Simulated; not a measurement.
# ScTi3O, r2SCAN: a self-consistent calculation at fixed positions

Program: an electronic-structure code (development build), plane waves with its own PAW datasets. The cell is a known structure type with other elements put in, at an estimated volume. It was generated, and needn't be a real material.

## Input

Lengths are in Å, energies in eV and positions fractional. Keys for the starting density, mixing and convergence are left out.

```yaml
crystal:
  lattice:
    - [4.22420344, 0.0, 0.0]
    - [0.0, 4.22420344, 0.0]
    - [0.0, 0.0, 4.22420344]
  atoms:
    - { symbol: Sc, position: [0.0, 0.0, 0.0] }
    - { symbol: Ti, position: [0.0, 0.5, 0.5] }
    - { symbol: Ti, position: [0.5, 0.0, 0.5] }
    - { symbol: Ti, position: [0.5, 0.5, 0.0] }
    - { symbol: O, position: [0.5, 0.5, 0.5] }
kpoints:
  mp_grid: { grid: [4, 4, 4], shift: [0.0, 0.0, 0.0] }
magnetization:
  spin_polarized: false
scf:
  occupations: { method: cold, width: 0.1597 }
  lower_state_search: "off"
hamiltonian:
  pseudopotentials: { kind: paw }
  xc: r2scan
basis:
  ecutwfc: 500
```

## Result

- Free energy: -10225.0944 eV per cell, -2045.0189 eV per atom (its zero depends on the PAW datasets)
- Energy extrapolated to zero smearing: -10225.0983 eV per cell
- Valence electrons: 53
- k-points at the start of the run: 10
- Spin: not polarised

Electrons near each atom are the smooth valence density's integral over a sphere (radii in Å: Sc 1.40, Ti 1.40, O 0.95). The spheres may overlap, only waves up to 11 Å⁻¹ are summed, and the values aren't ionic charges.

| Atom | Electrons |
|---|---|
| Sc 1 | 9.73 |
| Ti 2 | 11.06 |
| Ti 3 | 11.06 |
| Ti 4 | 11.06 |
| O 5 | 5.82 |

Long-wave Fourier components of the smooth valence density, as its integral over the cell times exp(-iG·r), in electrons:

| h k l | d, Å | Re | Im |
|---|---|---|---|
| 0 0 1 | 4.224 | -6.01 | 0.00 |
| 0 1 0 | 4.224 | -6.01 | 0.00 |
| 1 0 0 | 4.224 | -6.01 | 0.00 |
| 0 1 1 | 2.987 | 3.35 | 0.00 |
| 0 1 -1 | 2.987 | 3.35 | 0.00 |
| 1 0 1 | 2.987 | 3.35 | 0.00 |
| 1 0 -1 | 2.987 | 3.35 | 0.00 |
| 1 1 0 | 2.987 | 3.35 | 0.00 |
| 1 -1 0 | 2.987 | 3.35 | 0.00 |
| 1 1 1 | 2.439 | 19.4 | 0.00 |
| 1 1 -1 | 2.439 | 19.4 | 0.00 |
| 1 -1 1 | 2.439 | 19.4 | 0.00 |
| 1 -1 -1 | 2.439 | 19.4 | 0.00 |
| 0 0 2 | 2.112 | 23.1 | 0.00 |

This state isn't known to be the ground state.
